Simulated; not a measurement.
# Zn8I4O4, r2SCAN: a self-consistent calculation at fixed positions

Program: an electronic-structure code (development build), plane waves with its own PAW datasets. The cell is disordered. It was generated, and needn't be a real material.

## Input

Lengths are in Å, energies in eV and positions fractional. Keys for the starting density, mixing and convergence are left out.

```yaml
crystal:
  lattice:
    - [6.179407, -0.709, 0.217469]
    - [-0.19446, 8.414748, -1.792782]
    - [-1.251077, 0.277747, 6.11346]
  atoms:
    - { symbol: Zn, position: [0.619248, 0.279201, 0.988306] }
    - { symbol: Zn, position: [0.833867, 0.968955, 0.869221] }
    - { symbol: Zn, position: [0.161671, 0.964131, 0.603113] }
    - { symbol: Zn, position: [0.523788, 0.412083, 0.400808] }
    - { symbol: Zn, position: [0.126648, 0.656079, 0.006748] }
    - { symbol: Zn, position: [0.710871, 0.763917, 0.159702] }
    - { symbol: Zn, position: [0.663438, 0.13839, 0.542622] }
    - { symbol: Zn, position: [0.953983, 0.551451, 0.36232] }
    - { symbol: I, position: [0.387664, 0.688025, 0.656624] }
    - { symbol: I, position: [0.107208, 0.303803, 0.069148] }
    - { symbol: I, position: [0.284679, 0.001983, 0.173687] }
    - { symbol: I, position: [0.130676, 0.301808, 0.580865] }
    - { symbol: O, position: [0.803133, 0.702649, 0.649392] }
    - { symbol: O, position: [0.879764, 0.107393, 0.250643] }
    - { symbol: O, position: [0.441889, 0.514465, 0.056496] }
    - { symbol: O, position: [0.80386, 0.439281, 0.746518] }
kpoints:
  mp_grid: { grid: [3, 2, 3], shift: [0.0, 0.0, 0.0] }
magnetization:
  spin_polarized: false
scf:
  occupations: { method: fermi_dirac, width: 0.0304 }
  lower_state_search: "off"
hamiltonian:
  pseudopotentials: { kind: paw }
  xc: r2scan
basis:
  ecutwfc: 500
```

## Result

- Free energy: -58975.4222 eV per cell, -3685.9639 eV per atom (its zero depends on the PAW datasets)
- Energy extrapolated to zero smearing: -58975.4072 eV per cell
- Valence electrons: 188
- k-points at the start of the run: 10
- Spin: not polarised

Electrons near each atom are the smooth valence density's integral over a sphere (radii in Å: Zn 1.40, I 1.40, O 0.95). The spheres may overlap, only waves up to 11 Å⁻¹ are summed, and the values aren't ionic charges.

| Atom | Electrons |
|---|---|
| Zn 1 | 10.78 |
| Zn 2 | 10.85 |
| Zn 3 | 10.81 |
| Zn 4 | 10.87 |
| Zn 5 | 10.76 |
| Zn 6 | 10.75 |
| Zn 7 | 10.86 |
| Zn 8 | 10.88 |
| I 9 | 15.03 |
| I 10 | 15.03 |
| I 11 | 15.07 |
| I 12 | 15.04 |
| O 13 | 5.36 |
| O 14 | 5.43 |
| O 15 | 5.43 |
| O 16 | 5.38 |

Long-wave Fourier components of the smooth valence density, as its integral over the cell times exp(-iG·r), in electrons:

| h k l | d, Å | Re | Im |
|---|---|---|---|
| 0 1 0 | 8.374 | -7.20 | -11.7 |
| 0 0 1 | 6.050 | 0.85 | -3.12 |
| 1 0 0 | 6.042 | 11.8 | -6.85 |
| 0 1 -1 | 5.399 | 10.9 | 1.85 |
| 1 -1 0 | 5.357 | 4.02 | 5.17 |
| 1 0 -1 | 4.768 | 6.80 | 0.80 |
| 1 1 0 | 4.543 | 3.87 | -4.29 |
| 0 1 1 | 4.524 | -3.25 | 4.88 |
| 0 2 0 | 4.187 | -4.54 | -1.72 |
| 1 1 -1 | 4.160 | 2.15 | -6.64 |
| 1 -1 -1 | 4.127 | 15.8 | 8.11 |
| 1 0 1 | 3.909 | 1.74 | 1.62 |
| 1 -1 1 | 3.904 | -11.4 | 0.00 |
| 0 2 -1 | 3.785 | -6.14 | 17.0 |

This state isn't known to be the ground state.
